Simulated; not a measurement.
# Li5Pb4, PBEsol: a self-consistent calculation at fixed positions

Program: an electronic-structure code (development build), plane waves with its own PAW datasets. The system is an isolated atom, molecule or cluster in a periodic box.

## Input

Lengths are in Å, energies in eV and positions fractional. Keys for the starting density, mixing and convergence are left out.

```yaml
crystal:
  lattice:
    - [16.074855, 0.0, 0.0]
    - [0.0, 16.000758, 0.0]
    - [0.0, 0.0, 15.553465]
  atoms:
    - { symbol: Li, position: [0.502675443, 0.597990971, 0.650769451] }
    - { symbol: Li, position: [0.439092662, 0.339467993, 0.539244187] }
    - { symbol: Li, position: [0.394541062, 0.573989824, 0.37966698] }
    - { symbol: Li, position: [0.49915726, 0.499864593, 0.499562867] }
    - { symbol: Pb, position: [0.3379032, 0.511716467, 0.570437912] }
    - { symbol: Li, position: [0.6620968, 0.488889279, 0.433156614] }
    - { symbol: Pb, position: [0.60398289, 0.423604586, 0.621283755] }
    - { symbol: Pb, position: [0.55743704, 0.660532007, 0.461535737] }
    - { symbol: Pb, position: [0.49681576, 0.40319419, 0.349230549] }
kpoints:
  mp_grid: { grid: [1, 1, 1], shift: [0.0, 0.0, 0.0] }
magnetization:
  spin_polarized: false
scf:
  occupations: { method: fermi_dirac, width: 0.0288 }
  lower_state_search: "off"
hamiltonian:
  pseudopotentials: { kind: paw }
  xc: pbesol
total_charge: -1
basis:
  ecutwfc: 420
```

## Result

- Free energy: -48029.3531 eV per cell, -5336.5948 eV per atom (its zero depends on the PAW datasets)
- Energy extrapolated to zero smearing: -48029.2794 eV per cell
- Valence electrons: 72
- k-points at the start of the run: 1
- Spin: not polarised

Electrons near each atom are the smooth valence density's integral over a sphere (radii in Å: Li 1.40, Pb 1.40). The spheres may overlap, only waves up to 11 Å⁻¹ are summed, and the values aren't ionic charges.

| Atom | Electrons |
|---|---|
| Li 1 | 2.33 |
| Li 2 | 2.33 |
| Li 3 | 2.34 |
| Li 4 | 2.81 |
| Pb 5 | 11.93 |
| Li 6 | 2.33 |
| Pb 7 | 11.93 |
| Pb 8 | 11.94 |
| Pb 9 | 11.93 |

Long-wave Fourier components of the smooth valence density, as its integral over the cell times exp(-iG·r), in electrons:

| h k l | d, Å | Re | Im |
|---|---|---|---|
| 1 0 0 | 16.075 | -57.4 | 0.92 |
| 0 1 0 | 16.001 | -57.1 | -1.30 |
| 0 0 1 | 15.553 | -56.1 | 0.84 |
| 1 1 0 | 11.340 | 44.7 | 2.81 |
| 1 -1 0 | 11.340 | 43.8 | 0.43 |
| 1 0 1 | 11.178 | 44.3 | 2.93 |
| 1 0 -1 | 11.178 | 43.9 | -2.82 |
| 0 1 1 | 11.153 | 44.5 | -5.21 |
| 0 1 -1 | 11.153 | 43.7 | 0.31 |
| 1 1 1 | 9.163 | -32.7 | 2.42 |
| 1 1 -1 | 9.163 | -33.2 | -2.49 |
| 1 -1 1 | 9.163 | -35.1 | -8.50 |
| 1 -1 -1 | 9.163 | -33.2 | -0.43 |
| 2 0 0 | 8.037 | 26.6 | -7.10 |

This state isn't known to be the ground state.
